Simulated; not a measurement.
# NaCuO2, r2SCANh: a self-consistent calculation at fixed positions

Program: an electronic-structure code (development build), plane waves with its own PAW datasets. The cell is a known structure type with other elements put in, at an estimated volume. It was generated, and needn't be a real material.

## Input

Lengths are in Å, energies in eV and positions fractional. Keys for the starting density, mixing and convergence are left out.

```yaml
crystal:
  lattice:
    - [1.422438, 2.463734, 0.0]
    - [-1.422438, 2.463734, 0.0]
    - [0.0, -1.642489, 5.250651]
  atoms:
    - { symbol: Na, position: [0.0, 0.0, 0.0] }
    - { symbol: Cu, position: [0.5, 0.5, 0.5], spin: 1.0 }
    - { symbol: O, position: [0.228, 0.228, 0.684] }
    - { symbol: O, position: [0.772, 0.772, 0.316] }
kpoints:
  mp_grid: { grid: [7, 7, 4], shift: [0, 0, 0] }
magnetization:
  spin_polarized: true
scf:
  occupations: { method: fermi_dirac }
hamiltonian:
  pseudopotentials: { kind: paw }
  xc: r2scanh
basis:
  ecutwfc: 500
```

## Result

- Free energy: -9254.5225 eV per cell, -2313.6306 eV per atom (its zero depends on the PAW datasets)
- Energy extrapolated to zero smearing: -9254.5225 eV per cell
- Valence electrons: 40
- k-points at the start of the run: 60
- Spin: collinear
- Total spin moment of the cell: about 2.0 μB

Electrons near each atom are the smooth valence density's integral over a sphere (radii in Å: Na 1.40, Cu 1.40, O 0.95). The spheres may overlap, only waves up to 11 Å⁻¹ are summed, and the values aren't ionic charges. The spin moments are the program's own, from other spheres that don't overlap.

| Atom | Electrons | Spin moment, μB |
|---|---|---|
| Na 1 | 8.62 | 0.01 |
| Cu 2 | 19.97 | 1.11 |
| O 3 | 5.79 | 0.42 |
| O 4 | 5.79 | 0.42 |

Long-wave Fourier components of the smooth valence density, as the integral over the cell of the density times exp(-iG·r), in electrons:

| h k l | d, Å | Re | Im |
|---|---|---|---|
| 0 0 1 | 5.251 | -13.6 | 0.00 |
| 0 0 2 | 2.625 | 14.1 | 0.00 |
| 0 1 0 | 2.434 | -5.79 | 0.00 |
| 1 0 0 | 2.434 | -5.79 | 0.00 |
| 1 1 -1 | 2.434 | -5.79 | 0.00 |
| 0 1 -1 | 2.351 | 11.4 | 0.00 |
| 1 1 0 | 2.351 | 11.4 | 0.00 |
| 1 0 -1 | 2.351 | 11.4 | 0.00 |
| 0 1 1 | 2.089 | 22.7 | 0.00 |
| 1 1 -2 | 2.089 | 22.7 | 0.00 |
| 1 0 1 | 2.089 | 22.7 | 0.00 |
| 0 1 -2 | 1.941 | -2.14 | 0.00 |
| 1 1 1 | 1.941 | -2.14 | 0.00 |
| 1 0 -2 | 1.941 | -2.14 | 0.00 |

This state isn't known to be the ground state.
